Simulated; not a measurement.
# NdBPd3, PBE: a self-consistent calculation at fixed positions

Program: an electronic-structure code (development build), plane waves with its own PAW datasets. The cell is a known structure type with other elements put in, then strained and with its atoms displaced. It was generated, and needn't be a real material.

## Input

Lengths are in Å, energies in eV and positions fractional. Keys for the starting density, mixing and convergence are left out.

```yaml
crystal:
  lattice:
    - [3.945246, -0.151854, -0.060893]
    - [-0.151854, 4.065199, 0.008646]
    - [-0.060893, 0.008646, 4.089813]
  atoms:
    - { symbol: Nd, position: [0.991631, 0.003081, 0.928257] }
    - { symbol: B, position: [0.451956, 0.504879, 0.488094] }
    - { symbol: Pd, position: [0.954815, 0.494013, 0.481094] }
    - { symbol: Pd, position: [0.543889, 0.02808, 0.464538] }
    - { symbol: Pd, position: [0.512164, 0.499922, 0.018795] }
kpoints:
  mp_grid: { grid: [5, 5, 5], shift: [0.5, 0.5, 0.5] }
magnetization:
  spin_polarized: false
scf:
  occupations: { method: fermi_dirac }
  lower_state_search: "off"
hamiltonian:
  pseudopotentials: { kind: paw }
  xc: pbe
basis:
  ecutwfc: 420
```

## Result

- Free energy: -28403.3431 eV per cell, -5680.6686 eV per atom (its zero depends on the PAW datasets)
- Energy extrapolated to zero smearing: -28403.0638 eV per cell
- Valence electrons: 71
- k-points at the start of the run: 63
- Spin: not polarised

Electrons near each atom are the smooth valence density's integral over a sphere (radii in Å: Nd 1.40, B 1.15, Pd 1.40). The spheres may overlap, only waves up to 11 Å⁻¹ are summed, and the values aren't ionic charges.

| Atom | Electrons |
|---|---|
| Nd 1 | 11.95 |
| B 2 | 3.80 |
| Pd 3 | 18.14 |
| Pd 4 | 18.02 |
| Pd 5 | 17.96 |

Long-wave Fourier components of the smooth valence density, as its integral over the cell times exp(-iG·r), in electrons:

| h k l | d, Å | Re | Im |
|---|---|---|---|
| 0 0 1 | 4.088 | -7.59 | -2.63 |
| 0 1 0 | 4.056 | -7.24 | -3.12 |
| 1 0 0 | 3.936 | -6.90 | 8.58 |
| 1 -1 0 | 2.938 | -3.44 | -1.60 |
| 0 1 1 | 2.883 | -4.38 | 5.25 |
| 1 0 -1 | 2.879 | -5.47 | -9.82 |
| 0 1 -1 | 2.876 | -3.52 | -0.83 |
| 1 0 1 | 2.794 | -3.55 | 0.62 |
| 1 1 0 | 2.724 | -2.25 | 1.04 |
| 1 -1 -1 | 2.414 | 31.2 | -3.37 |
| 1 -1 1 | 2.359 | 29.8 | 4.51 |
| 1 1 -1 | 2.287 | 27.5 | -5.25 |
| 1 1 1 | 2.247 | 27.7 | 1.63 |
| 0 0 2 | 2.044 | 24.3 | 5.91 |

This state isn't known to be the ground state.
